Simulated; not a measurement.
# Mn4Co4Si4, a composed functional: a self-consistent calculation at fixed positions

Program: an electronic-structure code (development build), plane waves with its own PAW datasets. The cell is a slab in vacuum. It was generated, and needn't be a real material.

## Input

Lengths are in Å, energies in eV and positions fractional. Keys for the starting density, mixing and convergence are left out.

```yaml
crystal:
  lattice:
    - [6.157665, 0.0, 0.0]
    - [0.100867, -6.726613, 0.0]
    - [0.0, 0.0, 18.88659326]
  atoms:
    - { symbol: Mn, position: [0.998876, 0.173914, 0.46240881], spin: 4.5 }
    - { symbol: Mn, position: [0.480544, 0.672097, 0.5488169], spin: -4.5 }
    - { symbol: Mn, position: [0.511431, 0.346156, 0.45470376], spin: 4.5 }
    - { symbol: Mn, position: [0.945079, 0.799768, 0.54854776], spin: -4.5 }
    - { symbol: Co, position: [0.120739, 0.556007, 0.46029629], spin: 3.0 }
    - { symbol: Co, position: [0.339242, 0.051072, 0.5339604], spin: -3.0 }
    - { symbol: Co, position: [0.613956, 0.923269, 0.45269961], spin: 3.0 }
    - { symbol: Co, position: [0.83595, 0.44846, 0.54330152], spin: -3.0 }
    - { symbol: Si, position: [0.775858, 0.624777, 0.45108416], spin: 0.0 }
    - { symbol: Si, position: [0.716188, 0.137779, 0.5499453], spin: 0.0 }
    - { symbol: Si, position: [0.238426, 0.882302, 0.4500547], spin: 0.0 }
    - { symbol: Si, position: [0.192156, 0.386531, 0.53942867], spin: 0.0 }
kpoints:
  mp_grid: { grid: [3, 3, 1], shift: [0.0, 0.0, 0.0] }
magnetization:
  spin_polarized: true
scf:
  occupations: { method: methfessel_paxton, width: 0.135 }
hamiltonian:
  pseudopotentials: { kind: paw }
  xc:
    exchange: { pbe: { weight: 1.0, kappa: 0.961, mu: 0.1888 } }
    correlation: { pbe: { weight: 1.0, beta: 0.04 } }
efield:
  axis: 3
  dipole_correction: true
basis:
  ecutwfc: 420
```

## Result

- Free energy: -38599.5052 eV per cell, -3216.6254 eV per atom (its zero depends on the PAW datasets)
- Energy extrapolated to zero smearing: -38599.5065 eV per cell
- Valence electrons: 144
- k-points at the start of the run: 5
- Spin: collinear
- Total spin moment of the cell: about -0.4 μB

Electrons near each atom are the smooth valence density's integral over a sphere (radii in Å: Mn 1.40, Co 1.39, Si 1.40). The spheres may overlap, only waves up to 11 Å⁻¹ are summed, and the values aren't ionic charges. The spin moments are the program's own, from other spheres that don't overlap.

| Atom | Electrons | Spin moment, μB |
|---|---|---|
| Mn 1 | 14.41 | 3.20 |
| Mn 2 | 14.12 | -3.71 |
| Mn 3 | 14.15 | 3.54 |
| Mn 4 | 14.22 | -3.49 |
| Co 5 | 17.31 | -0.28 |
| Co 6 | 16.95 | 0.66 |
| Co 7 | 16.78 | -0.70 |
| Co 8 | 17.22 | 0.34 |
| Si 9 | 3.94 | 0.01 |
| Si 10 | 3.50 | -0.01 |
| Si 11 | 3.77 | 0.00 |
| Si 12 | 4.18 | 0.00 |

Long-wave Fourier components of the smooth valence density, as the integral over the cell of the density times exp(-iG·r), in electrons:

| h k l | d, Å | Re | Im |
|---|---|---|---|
| 0 0 1 | 18.887 | -137 | 0.07 |
| 0 0 2 | 9.443 | 117 | -0.10 |
| 0 1 0 | 6.727 | -4.83 | 4.34 |
| 0 1 1 | 6.337 | -0.44 | -4.97 |
| 0 1 -1 | 6.337 | 9.45 | -2.48 |
| 0 0 3 | 6.295 | -88.4 | 0.04 |
| 1 0 0 | 6.157 | -0.20 | 3.76 |
| 1 0 1 | 5.854 | -1.30 | -1.91 |
| 1 0 -1 | 5.854 | 1.31 | -4.46 |
| 0 1 2 | 5.479 | 5.86 | 4.22 |
| 0 1 -2 | 5.479 | -13.0 | -0.20 |
| 1 0 2 | 5.158 | 2.91 | -0.63 |
| 1 0 -2 | 5.158 | -1.80 | 3.85 |
| 0 0 4 | 4.722 | 56.0 | 0.14 |

A later search on this cell and these settings reached a state 4.0 meV per atom lower, so the state above isn't the ground state.
